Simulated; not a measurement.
# RePd2F6, BLYP: a self-consistent calculation at fixed positions

Program: an electronic-structure code (development build), plane waves with its own PAW datasets. The cell is a known structure type with other elements put in, at an estimated volume. It was generated, and needn't be a real material.

## Input

Lengths are in Å, energies in eV and positions fractional. Keys for the starting density, mixing and convergence are left out.

```yaml
crystal:
  lattice:
    - [3.153777, 5.462499, 0.0]
    - [-3.153777, 5.462499, 0.0]
    - [0.0, 0.0, 4.907623]
  atoms:
    - { symbol: Re, position: [0.0, 0.0, 0.0] }
    - { symbol: Pd, position: [0.6667, 0.6666, 0.703] }
    - { symbol: Pd, position: [0.3333, 0.3334, 0.297] }
    - { symbol: F, position: [0.3126, 0.8437, 0.2324] }
    - { symbol: F, position: [0.8437, 0.3126, 0.2324] }
    - { symbol: F, position: [0.8437, 0.8437, 0.2324] }
    - { symbol: F, position: [0.1563, 0.1563, 0.7676] }
    - { symbol: F, position: [0.1563, 0.6874, 0.7676] }
    - { symbol: F, position: [0.6874, 0.1563, 0.7676] }
kpoints:
  mp_grid: { grid: [4, 4, 4], shift: [0.0, 0.0, 0.5] }
magnetization:
  spin_polarized: false
scf:
  occupations: { method: fermi_dirac, width: 0.0605 }
  lower_state_search: "off"
hamiltonian:
  pseudopotentials: { kind: paw }
  xc: blyp
basis:
  ecutwfc: 420
```

## Result

- Free energy: -29726.3970 eV per cell, -3302.9330 eV per atom (its zero depends on the PAW datasets)
- Energy extrapolated to zero smearing: -29726.2248 eV per cell
- Valence electrons: 93
- k-points at the start of the run: 20
- Spin: not polarised

Electrons near each atom are the smooth valence density's integral over a sphere (radii in Å: Re 1.40, Pd 1.40, F 0.96). The spheres may overlap, only waves up to 11 Å⁻¹ are summed, and the values aren't ionic charges.

| Atom | Electrons |
|---|---|
| Re 1 | 13.36 |
| Pd 2 | 16.71 |
| Pd 3 | 16.71 |
| F 4 | 6.62 |
| F 5 | 6.62 |
| F 6 | 6.62 |
| F 7 | 6.62 |
| F 8 | 6.62 |
| F 9 | 6.62 |

Long-wave Fourier components of the smooth valence density, as its integral over the cell times exp(-iG·r), in electrons:

| h k l | d, Å | Re | Im |
|---|---|---|---|
| 0 1 0 | 5.463 | 5.83 | 0.00 |
| 1 0 0 | 5.463 | 5.84 | 0.00 |
| 1 1 0 | 5.463 | 5.84 | 0.00 |
| 0 0 1 | 4.908 | 6.76 | 0.00 |
| 0 1 1 | 3.651 | 0.98 | 0.00 |
| 0 1 -1 | 3.651 | 27.3 | 0.00 |
| 1 0 1 | 3.651 | 0.97 | 0.00 |
| 1 0 -1 | 3.651 | 27.3 | 0.00 |
| 1 1 1 | 3.651 | 27.3 | 0.00 |
| 1 1 -1 | 3.651 | 0.97 | 0.00 |
| 1 -1 0 | 3.154 | 21.8 | 0.00 |
| 1 2 0 | 3.154 | 21.8 | 0.00 |
| 2 1 0 | 3.154 | 21.8 | 0.00 |
| 0 2 0 | 2.731 | -18.8 | 0.00 |

This state isn't known to be the ground state.
